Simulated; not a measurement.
# Hf2Sb4, a composed functional: a self-consistent calculation at fixed positions

Program: an electronic-structure code (development build), plane waves with its own PAW datasets. The cell is a known structure type with other elements put in, then strained and with its atoms displaced. It was generated, and needn't be a real material.

## Input

Lengths are in Å, energies in eV and positions fractional. Keys for the starting density, mixing and convergence are left out.

```yaml
crystal:
  lattice:
    - [6.032857, -0.052823, 0.055186]
    - [-0.059206, 6.629139, -0.037038]
    - [0.030251, -0.018114, 3.405061]
  atoms:
    - { symbol: Hf, position: [0.998609, 0.999625, 0.992702] }
    - { symbol: Hf, position: [0.510404, 0.498692, 0.505482] }
    - { symbol: Sb, position: [0.181483, 0.362177, 0.991485] }
    - { symbol: Sb, position: [0.81177, 0.642485, 0.992236] }
    - { symbol: Sb, position: [0.682463, 0.138519, 0.524944] }
    - { symbol: Sb, position: [0.313592, 0.857893, 0.528115] }
kpoints:
  mp_grid: { grid: [3, 3, 5], shift: [0.0, 0.5, 0.0] }
magnetization:
  spin_polarized: false
scf:
  occupations: { method: fermi_dirac }
  lower_state_search: "off"
hamiltonian:
  pseudopotentials: { kind: paw }
  xc: { exchange: { rpbe: 0.13, b88: 0.87 }, correlation: lyp }
basis:
  ecutwfc: 420
```

## Result

- Free energy: -57479.2500 eV per cell, -9579.8750 eV per atom (its zero depends on the PAW datasets)
- Energy extrapolated to zero smearing: -57479.1587 eV per cell
- Valence electrons: 112
- k-points at the start of the run: 23
- Spin: not polarised

Electrons near each atom are the smooth valence density's integral over a sphere (radii in Å: Hf 1.40, Sb 1.40). The spheres may overlap, only waves up to 11 Å⁻¹ are summed, and the values aren't ionic charges.

| Atom | Electrons |
|---|---|
| Hf 1 | 24.42 |
| Hf 2 | 24.42 |
| Sb 3 | 13.43 |
| Sb 4 | 13.53 |
| Sb 5 | 13.46 |
| Sb 6 | 13.44 |

Long-wave Fourier components of the smooth valence density, as its integral over the cell times exp(-iG·r), in electrons:

| h k l | d, Å | Re | Im |
|---|---|---|---|
| 0 1 0 | 6.628 | -0.02 | 0.30 |
| 1 0 0 | 6.031 | -0.01 | 1.81 |
| 1 -1 0 | 4.500 | 30.9 | -1.09 |
| 1 1 0 | 4.423 | 30.7 | -0.88 |
| 0 0 1 | 3.405 | 0.27 | 5.82 |
| 0 2 0 | 3.314 | 29.8 | 0.40 |
| 0 1 -1 | 3.042 | 12.6 | -1.27 |
| 2 0 0 | 3.016 | 10.3 | -2.79 |
| 0 1 1 | 3.015 | 12.3 | 1.77 |
| 1 0 1 | 2.988 | 49.0 | -1.38 |
| 1 0 -1 | 2.942 | 48.1 | -0.16 |
| 1 -2 0 | 2.926 | -31.5 | 0.74 |
| 1 2 0 | 2.883 | 31.1 | 1.53 |
| 2 -1 0 | 2.763 | 19.0 | 3.52 |

This state isn't known to be the ground state.
